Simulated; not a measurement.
# SrO, HSE06: a self-consistent calculation at fixed positions

Program: an electronic-structure code (development build), plane waves with its own PAW datasets. The cell is a known structure type with other elements put in, at an estimated volume, with no exact symmetry. It was generated, and needn't be a real material.

## Input

Lengths are in Å, energies in eV and positions fractional. Keys for the starting density, mixing and convergence are left out.

```yaml
crystal:
  lattice:
    - [-0.00994041, 2.63004223, 2.61498054]
    - [2.63534135, -0.02514761, 2.63018774]
    - [2.6501979, 2.66010497, -0.04000416]
  atoms:
    - { symbol: Sr, position: [0.89684, 0.060171, 0.037707] }
    - { symbol: O, position: [0.522152, 0.418978, 0.460072] }
kpoints:
  mp_grid: { grid: [4, 4, 4], shift: [0, 0, 0] }
magnetization:
  spin_polarized: false
scf:
  occupations: { method: fermi_dirac, width: 0.0206 }
hamiltonian:
  pseudopotentials: { kind: paw }
  xc: hse06
basis:
  ecutwfc: 420
```

## Result

The hybrid ran on the mesh above. Its free energy and density were then corrected to a 6×6×6 mesh, by adding the change that a PBE run showed between the two meshes.

- Free energy: -4116.3658 eV per cell, -2058.1829 eV per atom (its zero depends on the PAW datasets)
- Valence electrons: 16
- k-points at the start of the run: 36
- Spin: not polarised

Electrons near each atom are the smooth valence density's integral over a sphere (radii in Å: Sr 1.40, O 0.95). The spheres may overlap, only waves up to 11 Å⁻¹ are summed, and the values aren't ionic charges.

| Atom | Electrons |
|---|---|
| Sr 1 | 8.26 |
| O 2 | 5.69 |

Long-wave Fourier components of the smooth valence density, as its integral over the cell times exp(-iG·r), in electrons:

| h k l | d, Å | Re | Im |
|---|---|---|---|
| 0 0 1 | 3.092 | 0.12 | -2.30 |
| 0 1 0 | 3.069 | 0.37 | -4.06 |
| 1 0 0 | 3.045 | -0.82 | 3.52 |
| 1 1 1 | 3.030 | 0.94 | -2.54 |
| 1 0 1 | 2.657 | 7.93 | 2.08 |
| 0 1 1 | 2.648 | 6.34 | 0.69 |
| 1 1 0 | 2.642 | 7.80 | 2.60 |
| 0 1 -1 | 1.893 | 4.62 | 0.42 |
| 1 0 -1 | 1.879 | 3.73 | 0.43 |
| 1 1 2 | 1.877 | 3.61 | 1.71 |
| 1 -1 0 | 1.874 | 3.15 | -0.01 |
| 1 2 1 | 1.861 | 2.89 | 1.80 |
| 2 1 1 | 1.854 | 3.79 | 2.40 |
| 1 0 2 | 1.612 | -0.80 | -0.50 |

This state isn't known to be the ground state.
